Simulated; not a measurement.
# Re2Sn2Ca3, LDA: a self-consistent calculation at fixed positions

Program: an electronic-structure code (development build), plane waves with its own PAW datasets. The cell is a known structure type with other elements put in, then strained and with its atoms displaced. It was generated, and needn't be a real material.

## Input

Lengths are in Å, energies in eV and positions fractional. Keys for the starting density, mixing and convergence are left out.

```yaml
crystal:
  lattice:
    - [0.120106, 0.075843, 4.708708]
    - [4.404221, -0.013963, 0.105501]
    - [2.1107, 9.324549, -2.15199]
  atoms:
    - { symbol: Re, position: [0.442439, 0.066404, 0.887107] }
    - { symbol: Re, position: [0.550685, 0.962469, 0.131161] }
    - { symbol: Sn, position: [0.37453, 0.61458, 0.73731] }
    - { symbol: Sn, position: [0.654785, 0.383981, 0.278547] }
    - { symbol: Ca, position: [0.992024, 0.517134, 0.987433] }
    - { symbol: Ca, position: [0.206405, 0.773353, 0.35546] }
    - { symbol: Ca, position: [0.838377, 0.208356, 0.623451] }
kpoints:
  mp_grid: { grid: [4, 4, 2], shift: [0.5, 0.5, 0.5] }
magnetization:
  spin_polarized: false
scf:
  occupations: { method: fermi_dirac }
  lower_state_search: "off"
hamiltonian:
  pseudopotentials: { kind: paw }
  xc: lda
basis:
  ecutwfc: 420
```

## Result

- Free energy: -38290.9719 eV per cell, -5470.1388 eV per atom (its zero depends on the PAW datasets)
- Energy extrapolated to zero smearing: -38290.8500 eV per cell
- Valence electrons: 88
- k-points at the start of the run: 16
- Spin: not polarised

Electrons near each atom are the smooth valence density's integral over a sphere (radii in Å: Re 1.40, Sn 1.40, Ca 1.40). The spheres may overlap, only waves up to 11 Å⁻¹ are summed, and the values aren't ionic charges.

| Atom | Electrons |
|---|---|
| Re 1 | 13.82 |
| Re 2 | 13.84 |
| Sn 3 | 12.53 |
| Sn 4 | 12.55 |
| Ca 5 | 8.41 |
| Ca 6 | 8.47 |
| Ca 7 | 8.40 |

Long-wave Fourier components of the smooth valence density, as its integral over the cell times exp(-iG·r), in electrons:

| h k l | d, Å | Re | Im |
|---|---|---|---|
| 0 0 1 | 9.366 | 13.9 | -1.09 |
| 0 0 2 | 4.683 | -14.5 | 3.00 |
| 1 0 0 | 4.596 | -22.0 | 0.32 |
| 1 0 -1 | 4.527 | -21.9 | -2.50 |
| 0 1 0 | 4.291 | 0.94 | -1.04 |
| 0 1 1 | 4.276 | 9.37 | -1.18 |
| 1 0 1 | 3.816 | 1.38 | -0.20 |
| 1 0 -2 | 3.699 | 2.90 | 1.77 |
| 0 1 -1 | 3.610 | 5.84 | 1.77 |
| 0 1 2 | 3.584 | 4.71 | -5.78 |
| 1 1 0 | 3.296 | 5.20 | -0.93 |
| 1 -1 -1 | 3.136 | 5.26 | -7.08 |
| 1 1 1 | 3.125 | -28.4 | 2.16 |
| 0 0 3 | 3.122 | 9.98 | 4.21 |

This state isn't known to be the ground state.
